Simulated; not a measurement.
# Ge2O4, LDA: a self-consistent calculation at fixed positions

Program: an electronic-structure code (development build), plane waves with its own PAW datasets. The cell matches entry 9006849 of the Crystallography Open Database, at 0.982 times its volume per atom.

## Input

Lengths are in Å, energies in eV and positions fractional. Keys for the starting density, mixing and convergence are left out.

```yaml
crystal:
  lattice:
    - [4.36983239, 0.0, 0.0]
    - [0.0, 4.36983239, 0.0]
    - [0.0, 0.0, 2.84517177]
  atoms:
    - { symbol: Ge, position: [0.0, 0.0, 0.0] }
    - { symbol: Ge, position: [0.5, 0.5, 0.5] }
    - { symbol: O, position: [0.3063, 0.3063, 0.0] }
    - { symbol: O, position: [0.1937, 0.8063, 0.5] }
    - { symbol: O, position: [0.6937, 0.6937, 0.0] }
    - { symbol: O, position: [0.8063, 0.1937, 0.5] }
kpoints:
  mp_grid: { grid: [4, 4, 6], shift: [0.5, 0.5, 0.5] }
magnetization:
  spin_polarized: false
scf:
  occupations: { method: gaussian, width: 0.0579 }
  lower_state_search: "off"
hamiltonian:
  pseudopotentials: { kind: paw }
  xc: lda
basis:
  ecutwfc: 420
```

## Result

- Free energy: -10652.9871 eV per cell, -1775.4978 eV per atom (its zero depends on the PAW datasets)
- Energy extrapolated to zero smearing: -10652.9871 eV per cell
- Valence electrons: 52
- k-points at the start of the run: 9
- Spin: not polarised

Electrons near each atom are the smooth valence density's integral over a sphere (radii in Å: Ge 1.40, O 0.95). The spheres may overlap, only waves up to 11 Å⁻¹ are summed, and the values aren't ionic charges.

| Atom | Electrons |
|---|---|
| Ge 1 | 14.74 |
| Ge 2 | 14.74 |
| O 3 | 5.83 |
| O 4 | 5.83 |
| O 5 | 5.83 |
| O 6 | 5.83 |

Long-wave Fourier components of the smooth valence density, as its integral over the cell times exp(-iG·r), in electrons:

| h k l | d, Å | Re | Im |
|---|---|---|---|
| 1 1 0 | 3.090 | 21.3 | 0.00 |
| 1 -1 0 | 3.090 | 21.3 | 0.00 |
| 0 1 1 | 2.384 | 11.4 | 0.00 |
| 0 1 -1 | 2.384 | 11.4 | 0.00 |
| 1 0 1 | 2.384 | 11.4 | 0.00 |
| 1 0 -1 | 2.384 | 11.4 | 0.00 |
| 0 2 0 | 2.185 | 5.48 | 0.00 |
| 2 0 0 | 2.185 | 5.48 | 0.00 |
| 1 1 1 | 2.093 | -11.4 | 0.00 |
| 1 1 -1 | 2.093 | -11.4 | 0.00 |
| 1 -1 1 | 2.093 | 11.4 | 0.00 |
| 1 -1 -1 | 2.093 | 11.4 | 0.00 |
| 1 2 0 | 1.954 | 7.22 | 0.00 |
| 1 -2 0 | 1.954 | -7.22 | 0.00 |

This state isn't known to be the ground state.
